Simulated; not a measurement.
# F6CdSe, r2SCANh: a self-consistent calculation at fixed positions

Program: an electronic-structure code (development build), plane waves with its own PAW datasets. The cell is a known structure type with other elements put in, at an estimated volume. It was generated, and needn't be a real material.

## Input

Lengths are in Å, energies in eV and positions fractional. Keys for the starting density, mixing and convergence are left out.

```yaml
crystal:
  lattice:
    - [5.364746, 0.0, 0.0]
    - [-2.682373, 4.646009, 0.0]
    - [-2.682373, 1.54867, 5.109329]
  atoms:
    - { symbol: F, position: [0.248, 0.085, 0.787] }
    - { symbol: F, position: [0.915, 0.376, 0.787] }
    - { symbol: F, position: [0.624, 0.752, 0.787] }
    - { symbol: F, position: [0.752, 0.915, 0.213] }
    - { symbol: F, position: [0.085, 0.624, 0.213] }
    - { symbol: F, position: [0.376, 0.248, 0.213] }
    - { symbol: Cd, position: [0.5, 0.5, 0.5] }
    - { symbol: Se, position: [0.0, 0.0, 0.0] }
kpoints:
  mp_grid: { grid: [3, 3, 2], shift: [0, 0, 0] }
magnetization:
  spin_polarized: false
scf:
  occupations: { method: cold, width: 0.0332 }
hamiltonian:
  pseudopotentials: { kind: paw }
  xc: r2scanh
basis:
  ecutwfc: 500
```

## Result

The hybrid ran on the mesh above. Its free energy and density were then corrected to a 4×4×4 mesh, by adding the change that an r2SCAN run showed between the two meshes.

- Free energy: -18600.7294 eV per cell, -2325.0912 eV per atom (its zero depends on the PAW datasets)
- Valence electrons: 78
- k-points at the start of the run: 10
- Spin: not polarised

Electrons near each atom are the smooth valence density's integral over a sphere (radii in Å: F 0.96, Cd 1.40, Se 1.40). The spheres may overlap, only waves up to 11 Å⁻¹ are summed, and the values aren't ionic charges.

| Atom | Electrons |
|---|---|
| F 1 | 6.69 |
| F 2 | 6.69 |
| F 3 | 6.69 |
| F 4 | 6.69 |
| F 5 | 6.69 |
| F 6 | 6.69 |
| Cd 7 | 18.34 |
| Se 8 | 15.01 |

Long-wave Fourier components of the smooth valence density, as its integral over the cell times exp(-iG·r), in electrons:

| h k l | d, Å | Re | Im |
|---|---|---|---|
| 0 0 1 | 5.109 | 5.39 | 0.00 |
| 1 0 0 | 4.446 | -1.52 | 0.00 |
| 1 -1 -1 | 4.446 | -1.52 | 0.00 |
| 0 1 0 | 4.446 | -1.52 | 0.00 |
| 1 0 -1 | 3.973 | 30.4 | 0.00 |
| 1 -1 0 | 3.973 | 30.4 | 0.00 |
| 0 1 1 | 3.973 | 30.4 | 0.00 |
| 1 -1 -2 | 2.956 | 21.8 | 0.00 |
| 0 1 -1 | 2.956 | 21.8 | 0.00 |
| 1 0 1 | 2.956 | 21.8 | 0.00 |
| 1 1 0 | 2.682 | 7.26 | 0.00 |
| 1 -2 -1 | 2.682 | 7.26 | 0.00 |
| 2 -1 -1 | 2.682 | 7.26 | 0.00 |
| 0 1 2 | 2.559 | -3.07 | 0.00 |

This state isn't known to be the ground state.
